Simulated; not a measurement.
# MoNi4, PBEsol: a self-consistent calculation at fixed positions

Program: an electronic-structure code (development build), plane waves with its own PAW datasets. The cell is strained, with displaced atoms. It was generated, and needn't be a real material.

## Input

Lengths are in Å, energies in eV and positions fractional. Keys for the starting density, mixing and convergence are left out.

```yaml
crystal:
  lattice:
    - [0.009687, -0.028168, 3.456913]
    - [2.881482, -2.858096, 1.758834]
    - [2.949124, 2.935425, -1.743287]
  atoms:
    - { symbol: Mo, position: [0.90508, 0.006123, 0.896754] }
    - { symbol: Ni, position: [0.345943, 0.796649, 0.606023] }
    - { symbol: Ni, position: [0.229514, 0.453756, 0.80219] }
    - { symbol: Ni, position: [0.674484, 0.171283, 0.413421] }
    - { symbol: Ni, position: [0.813857, 0.629358, 0.21253] }
kpoints:
  mp_grid: { grid: [6, 5, 4], shift: [0.0, 0.5, 0.5] }
magnetization:
  spin_polarized: false
scf:
  occupations: { method: fermi_dirac }
  lower_state_search: "off"
hamiltonian:
  pseudopotentials: { kind: paw }
  xc: pbesol
basis:
  ecutwfc: 420
```

## Result

- Free energy: -28115.1779 eV per cell, -5623.0356 eV per atom (its zero depends on the PAW datasets)
- Energy extrapolated to zero smearing: -28115.0990 eV per cell
- Valence electrons: 86
- k-points at the start of the run: 60
- Spin: not polarised

Electrons near each atom are the smooth valence density's integral over a sphere (radii in Å: Mo 1.40, Ni 1.38). The spheres may overlap, only waves up to 11 Å⁻¹ are summed, and the values aren't ionic charges.

| Atom | Electrons |
|---|---|
| Mo 1 | 13.25 |
| Ni 2 | 18.64 |
| Ni 3 | 18.41 |
| Ni 4 | 18.30 |
| Ni 5 | 17.94 |

Long-wave Fourier components of the smooth valence density, as the integral over the cell of the density times exp(-iG·r), in electrons:

| h k l | d, Å | Re | Im |
|---|---|---|---|
| 0 0 1 | 4.154 | -8.74 | 7.23 |
| 0 1 0 | 4.045 | -3.61 | 7.55 |
| 1 1 -1 | 2.986 | -6.37 | -7.51 |
| 1 1 0 | 2.981 | 4.39 | 12.3 |
| 1 0 -1 | 2.966 | -17.3 | 1.69 |
| 1 0 0 | 2.943 | -0.56 | 4.17 |
| 0 1 1 | 2.914 | -9.68 | 1.29 |
| 0 1 -1 | 2.882 | -8.16 | 0.46 |
| 1 1 -2 | 2.096 | 44.3 | -6.23 |
| 1 0 -2 | 2.095 | 1.08 | -1.51 |
| 1 1 1 | 2.091 | -15.9 | 12.5 |
| 0 0 2 | 2.077 | -9.37 | 5.21 |
| 1 2 0 | 2.076 | 41.3 | -7.76 |
| 1 2 -1 | 2.072 | -7.96 | -4.42 |

This state isn't known to be the ground state. Spin polarisation was switched off, and a magnetic state may lie much lower.
